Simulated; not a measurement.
# H6Cs2F2, r2SCAN: a self-consistent calculation at fixed positions

Program: an electronic-structure code (development build), plane waves with its own PAW datasets. The cell is a known structure type with other elements put in, then strained and with its atoms displaced. It was generated, and needn't be a real material.

## Input

Lengths are in Å, energies in eV and positions fractional. Keys for the starting density, mixing and convergence are left out.

```yaml
crystal:
  lattice:
    - [5.270473, -0.05323, -0.179375]
    - [-0.061992, 6.202391, -0.031419]
    - [-2.765408, -0.014222, 7.837316]
  atoms:
    - { symbol: H, position: [0.907527, 0.243066, 0.6373] }
    - { symbol: H, position: [0.092286, 0.753638, 0.358088] }
    - { symbol: Cs, position: [0.183173, 0.751999, 0.770166] }
    - { symbol: Cs, position: [0.822248, 0.24917, 0.236231] }
    - { symbol: H, position: [0.700406, 0.451493, 0.827771] }
    - { symbol: H, position: [0.301802, 0.953064, 0.171372] }
    - { symbol: H, position: [0.304641, 0.551258, 0.177034] }
    - { symbol: H, position: [0.693619, 0.04582, 0.824731] }
    - { symbol: F, position: [0.759921, 0.250771, 0.765128] }
    - { symbol: F, position: [0.243468, 0.753072, 0.240933] }
kpoints:
  mp_grid: { grid: [4, 3, 3], shift: [0.5, 0.5, 0.0] }
magnetization:
  spin_polarized: false
scf:
  occupations: { method: fermi_dirac }
  lower_state_search: "off"
hamiltonian:
  pseudopotentials: { kind: paw }
  xc: r2scan
basis:
  ecutwfc: 500
```

## Result

- Free energy: -13076.6056 eV per cell, -1307.6606 eV per atom (its zero depends on the PAW datasets)
- Energy extrapolated to zero smearing: -13076.4796 eV per cell
- Valence electrons: 38
- k-points at the start of the run: 18
- Spin: not polarised

Electrons near each atom are the smooth valence density's integral over a sphere (radii in Å: H 0.66, Cs 1.40, F 0.96). The spheres may overlap, only waves up to 11 Å⁻¹ are summed, and the values aren't ionic charges.

| Atom | Electrons |
|---|---|
| H 1 | 0.50 |
| H 2 | 0.50 |
| Cs 3 | 6.67 |
| Cs 4 | 6.67 |
| H 5 | 0.50 |
| H 6 | 0.50 |
| H 7 | 0.50 |
| H 8 | 0.50 |
| F 9 | 6.58 |
| F 10 | 6.58 |

Long-wave Fourier components of the smooth valence density, as its integral over the cell times exp(-iG·r), in electrons:

| h k l | d, Å | Re | Im |
|---|---|---|---|
| 0 0 1 | 7.738 | 3.09 | -0.05 |
| 0 1 0 | 6.201 | 0.31 | -0.02 |
| 1 0 -1 | 5.065 | 4.98 | 0.03 |
| 1 0 0 | 4.910 | 5.81 | -0.08 |
| 0 1 -1 | 4.866 | -3.63 | 0.10 |
| 0 1 1 | 4.813 | 3.68 | -0.04 |
| 1 -1 -1 | 3.954 | -4.06 | -0.08 |
| 1 -1 0 | 3.892 | -21.6 | 0.13 |
| 1 1 -1 | 3.892 | 3.99 | 0.03 |
| 0 0 2 | 3.869 | -22.4 | 0.76 |
| 1 1 0 | 3.808 | 21.4 | -0.47 |
| 1 0 -2 | 3.783 | -2.15 | -0.04 |
| 1 0 1 | 3.595 | -8.02 | 0.05 |
| 0 1 -2 | 3.299 | 0.51 | 0.00 |

This state isn't known to be the ground state.
